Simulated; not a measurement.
# Ni7B2, a composed functional: a self-consistent calculation at fixed positions

Program: an electronic-structure code (development build), plane waves with its own PAW datasets. The system is an isolated atom, molecule or cluster in a periodic box.

## Input

Lengths are in Å, energies in eV and positions fractional. Keys for the starting density, mixing and convergence are left out.

```yaml
crystal:
  lattice:
    - [14.997224, 0.0, 0.0]
    - [0.0, 14.062043, 0.0]
    - [0.0, 0.0, 14.327664]
  atoms:
    - { symbol: Ni, position: [0.381228914, 0.608863178, 0.498570758] }
    - { symbol: Ni, position: [0.391593638, 0.491081047, 0.616114469] }
    - { symbol: Ni, position: [0.366746741, 0.450568971, 0.458010704] }
    - { symbol: B, position: [0.473281893, 0.595488869, 0.597706287] }
    - { symbol: Ni, position: [0.631720426, 0.402372781, 0.506691211] }
    - { symbol: Ni, position: [0.62591897, 0.520860409, 0.388759071] }
    - { symbol: Ni, position: [0.507564369, 0.508115838, 0.49751157] }
    - { symbol: Ni, position: [0.527263528, 0.391136822, 0.383885531] }
    - { symbol: B, position: [0.633253259, 0.539301522, 0.526921235] }
kpoints:
  mp_grid: { grid: [1, 1, 1], shift: [0.0, 0.0, 0.0] }
magnetization:
  spin_polarized: false
scf:
  occupations: { method: fermi_dirac }
  lower_state_search: "off"
hamiltonian:
  pseudopotentials: { kind: paw }
  xc: { exchange: { rpw86: 0.61, slater: 0.39 }, correlation: pbe }
basis:
  ecutwfc: 420
```

## Result

- Free energy: -41017.6657 eV per cell, -4557.5184 eV per atom (its zero depends on the PAW datasets)
- Energy extrapolated to zero smearing: -41017.2858 eV per cell
- Valence electrons: 132
- k-points at the start of the run: 1
- Spin: not polarised

Electrons near each atom are the smooth valence density's integral over a sphere (radii in Å: Ni 1.38, B 1.15). The spheres may overlap, only waves up to 11 Å⁻¹ are summed, and the values aren't ionic charges.

| Atom | Electrons |
|---|---|
| Ni 1 | 17.51 |
| Ni 2 | 17.51 |
| Ni 3 | 17.32 |
| B 4 | 2.64 |
| Ni 5 | 17.51 |
| Ni 6 | 17.48 |
| Ni 7 | 18.15 |
| Ni 8 | 17.30 |
| B 9 | 2.60 |

Long-wave Fourier components of the smooth valence density, as its integral over the cell times exp(-iG·r), in electrons:

| h k l | d, Å | Re | Im |
|---|---|---|---|
| 1 0 0 | 14.997 | -103 | -5.11 |
| 0 0 1 | 14.328 | -116 | -13.5 |
| 0 1 0 | 14.062 | -117 | -10.9 |
| 1 0 1 | 10.360 | 103 | 16.8 |
| 1 0 -1 | 10.360 | 76.9 | -5.86 |
| 1 1 0 | 10.258 | 102 | 14.2 |
| 1 -1 0 | 10.258 | 81.3 | -4.45 |
| 0 1 1 | 10.036 | 95.1 | 19.3 |
| 0 1 -1 | 10.036 | 110 | -2.38 |
| 1 1 1 | 8.341 | -95.5 | -20.2 |
| 1 1 -1 | 8.341 | -84.5 | -3.81 |
| 1 -1 1 | 8.341 | -89.4 | -7.71 |
| 1 -1 -1 | 8.341 | -49.7 | 11.3 |
| 2 0 0 | 7.499 | 37.1 | 7.46 |

This state isn't known to be the ground state.
